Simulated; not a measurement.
# PrMn2Si2, PBE: a self-consistent calculation at fixed positions

Program: an electronic-structure code (development build), plane waves with its own PAW datasets. The cell matches entry 1008544 of the Crystallography Open Database, at 1.012 times its volume per atom.

## Input

Lengths are in Å, energies in eV and positions fractional. Keys for the starting density, mixing and convergence are left out.

```yaml
crystal:
  lattice:
    - [-2.01805362, 2.01805362, 5.29513175]
    - [2.01805362, -2.01805362, 5.29513175]
    - [2.01805362, 2.01805362, -5.29513175]
  atoms:
    - { symbol: Pr, position: [0.0, 0.0, 0.0] }
    - { symbol: Mn, position: [0.75, 0.25, 0.5] }
    - { symbol: Mn, position: [0.25, 0.75, 0.5] }
    - { symbol: Si, position: [0.3799, 0.3799, 0.0] }
    - { symbol: Si, position: [0.6201, 0.6201, 0.0] }
kpoints:
  mp_grid: { grid: [5, 5, 6], shift: [0.5, 0.5, 0.0] }
magnetization:
  spin_polarized: true
scf:
  occupations: { method: fermi_dirac }
hamiltonian:
  pseudopotentials: { kind: paw }
  xc: pbe
basis:
  ecutwfc: 420
```

## Result

- Free energy: -16006.6609 eV per cell, -3201.3322 eV per atom (its zero depends on the PAW datasets)
- Energy extrapolated to zero smearing: -16006.5261 eV per cell
- Valence electrons: 51
- k-points at the start of the run: 48
- Spin: collinear
- Total spin moment of the cell: about 1.9 μB

Electrons near each atom are the smooth valence density's integral over a sphere (radii in Å: Pr 1.40, Mn 1.40, Si 1.40). The spheres may overlap, only waves up to 11 Å⁻¹ are summed, and the values aren't ionic charges. The spin moments are the program's own, from other spheres that don't overlap.

| Atom | Electrons | Spin moment, μB |
|---|---|---|
| Pr 1 | 10.45 | -2.05 |
| Mn 2 | 14.59 | 2.06 |
| Mn 3 | 14.59 | 2.06 |
| Si 4 | 3.62 | -0.08 |
| Si 5 | 3.62 | -0.08 |

Long-wave Fourier components of the smooth valence density, as its integral over the cell times exp(-iG·r), in electrons:

| h k l | d, Å | Re | Im |
|---|---|---|---|
| 1 1 -1 | 5.295 | -16.5 | 0.00 |
| 0 1 0 | 3.772 | 4.76 | 0.00 |
| 0 1 -1 | 3.772 | 4.76 | 0.00 |
| 1 0 0 | 3.772 | 4.76 | 0.00 |
| 1 0 -1 | 3.772 | 4.76 | 0.00 |
| 0 0 1 | 2.854 | -13.1 | 0.00 |
| 1 -1 0 | 2.854 | -13.1 | 0.00 |
| 1 2 -2 | 2.657 | 5.54 | 0.00 |
| 1 2 -1 | 2.657 | 5.54 | 0.00 |
| 2 1 -2 | 2.657 | 5.54 | 0.00 |
| 2 1 -1 | 2.657 | 5.54 | 0.00 |
| 2 2 -2 | 2.648 | 22.1 | 0.00 |
| 0 2 -1 | 2.512 | 22.5 | 0.00 |
| 1 1 0 | 2.512 | 22.5 | 0.00 |

This state isn't known to be the ground state. An open f shell has many self-consistent states, and a run often ends in a higher one.
